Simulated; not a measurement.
# Se2Bi, r2SCAN with spin-orbit coupling: a self-consistent calculation at fixed positions

Program: an electronic-structure code (development build), plane waves with its own PAW datasets. The cell is a crystal's, with a point defect. It was generated, and needn't be a real material.

## Input

Lengths are in Å, energies in eV and positions fractional. Keys for the starting density, mixing and convergence are left out.

```yaml
crystal:
  lattice:
    - [1.994114, 3.389645, -0.03484]
    - [-2.046657, 3.419981, -0.042915]
    - [-2.013938, 1.06557, 7.571148]
  atoms:
    - { symbol: Se, position: [0.230872, 0.588649, 0.707344] }
    - { symbol: Se, position: [0.707019, 0.486696, 0.290339] }
    - { symbol: Bi, position: [0.05181, 0.002528, 0.968513] }
kpoints:
  mp_grid: { grid: [5, 5, 3], shift: [0.0, 0.0, 0.5] }
magnetization:
  noncollinear: true
  spin_orbit: true
scf:
  occupations: { method: gaussian, width: 0.0716 }
hamiltonian:
  pseudopotentials: { kind: paw_fr }
  xc: r2scan
basis:
  ecutwfc: 500
```

## Result

- Free energy: -23326.1429 eV per cell, -7775.3810 eV per atom (its zero depends on the PAW datasets)
- Energy extrapolated to zero smearing: -23326.1373 eV per cell
- Valence electrons: 47
- k-points at the start of the run: 38
- Spin: spinor wavefunctions, with every site's spin moment under 0.01 μB

Electrons near each atom are the smooth valence density's integral over a sphere (radii in Å: Se 1.40, Bi 1.40). The spheres may overlap, only waves up to 11 Å⁻¹ are summed, and the values aren't ionic charges.

| Atom | Electrons |
|---|---|
| Se 1 | 14.73 |
| Se 2 | 14.59 |
| Bi 3 | 12.62 |

Long-wave Fourier components of the smooth valence density, as its integral over the cell times exp(-iG·r), in electrons:

| h k l | d, Å | Re | Im |
|---|---|---|---|
| 0 0 1 | 7.587 | 5.21 | 2.52 |
| 0 0 2 | 3.793 | -12.6 | 3.41 |
| 0 1 1 | 3.450 | 7.41 | 1.87 |
| 1 0 0 | 3.409 | 6.65 | -3.16 |
| 1 1 0 | 3.378 | 17.2 | -3.29 |
| 0 1 0 | 3.357 | -12.6 | 5.02 |
| 1 0 -1 | 3.311 | -13.8 | -8.38 |
| 1 1 1 | 3.241 | -14.1 | -0.44 |
| 0 1 2 | 2.960 | 27.7 | -1.79 |
| 1 1 -1 | 2.950 | 23.7 | -4.81 |
| 1 0 1 | 2.940 | 28.2 | 3.24 |
| 0 1 -1 | 2.794 | 18.0 | -4.23 |
| 1 0 -2 | 2.761 | 16.6 | -2.63 |
| 1 1 2 | 2.697 | 9.38 | 0.27 |

A later search on this cell and these settings reached a state 17 meV per atom lower, so the state above isn't the ground state.
